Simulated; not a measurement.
# GdN, a composed functional: a self-consistent calculation at fixed positions

Program: an electronic-structure code (development build), plane waves with its own PAW datasets. The cell matches entry 9008638 of the Crystallography Open Database, at 1.030 times its volume per atom.

## Input

Lengths are in Å, energies in eV and positions fractional. Keys for the starting density, mixing and convergence are left out.

```yaml
crystal:
  lattice:
    - [0.0, 2.523808, 2.523808]
    - [2.523808, 0.0, 2.523808]
    - [2.523808, 2.523808, 0.0]
  atoms:
    - { symbol: Gd, position: [0.0, 0.0, 0.0] }
    - { symbol: "N", position: [0.5, 0.5, 0.5] }
kpoints:
  mp_grid: { grid: [4, 4, 4], shift: [0, 0, 0] }
magnetization:
  spin_polarized: false
scf:
  occupations: { method: fermi_dirac }
hamiltonian:
  pseudopotentials: { kind: paw }
  xc:
    exchange: pbe
    correlation: pbe
    exx: { coeff: 0.32, omega: 0.109 }
basis:
  ecutwfc: 420
```

## Result

The hybrid ran on the mesh above. Its free energy and density were then corrected to a 6×6×6 mesh, by adding the change that a PBE run showed between the two meshes.

- Free energy: -9711.3287 eV per cell, -4855.6644 eV per atom (its zero depends on the PAW datasets)
- Valence electrons: 23
- Spin: not polarised

Electrons near each atom are the smooth valence density's integral over a sphere (radii in Å: Gd 1.40, N 1.02). The spheres may overlap, only waves up to 11 Å⁻¹ are summed, and the values aren't ionic charges.

| Atom | Electrons |
|---|---|
| Gd 1 | 15.78 |
| N 2 | 4.80 |

Long-wave Fourier components of the smooth valence density, as its integral over the cell times exp(-iG·r), in electrons:

| h k l | d, Å | Re | Im |
|---|---|---|---|
| 0 0 1 | 2.914 | 6.77 | 0.00 |
| 0 1 0 | 2.914 | 6.77 | 0.00 |
| 1 0 0 | 2.914 | 6.77 | 0.00 |
| 1 1 1 | 2.914 | 6.74 | 0.00 |
| 0 1 1 | 2.524 | 11.9 | 0.00 |
| 1 0 1 | 2.524 | 11.9 | 0.00 |
| 1 1 0 | 2.524 | 11.9 | 0.00 |
| 0 1 -1 | 1.785 | 6.87 | 0.00 |
| 1 0 -1 | 1.785 | 6.87 | 0.00 |
| 1 1 2 | 1.785 | 6.92 | 0.00 |
| 1 2 1 | 1.785 | 6.92 | 0.00 |
| 1 -1 0 | 1.785 | 6.87 | 0.00 |
| 2 1 1 | 1.785 | 6.92 | 0.00 |
| 0 1 2 | 1.522 | 2.79 | 0.00 |

A later search on this cell and these settings reached a lower state, so the state above isn't the ground state.
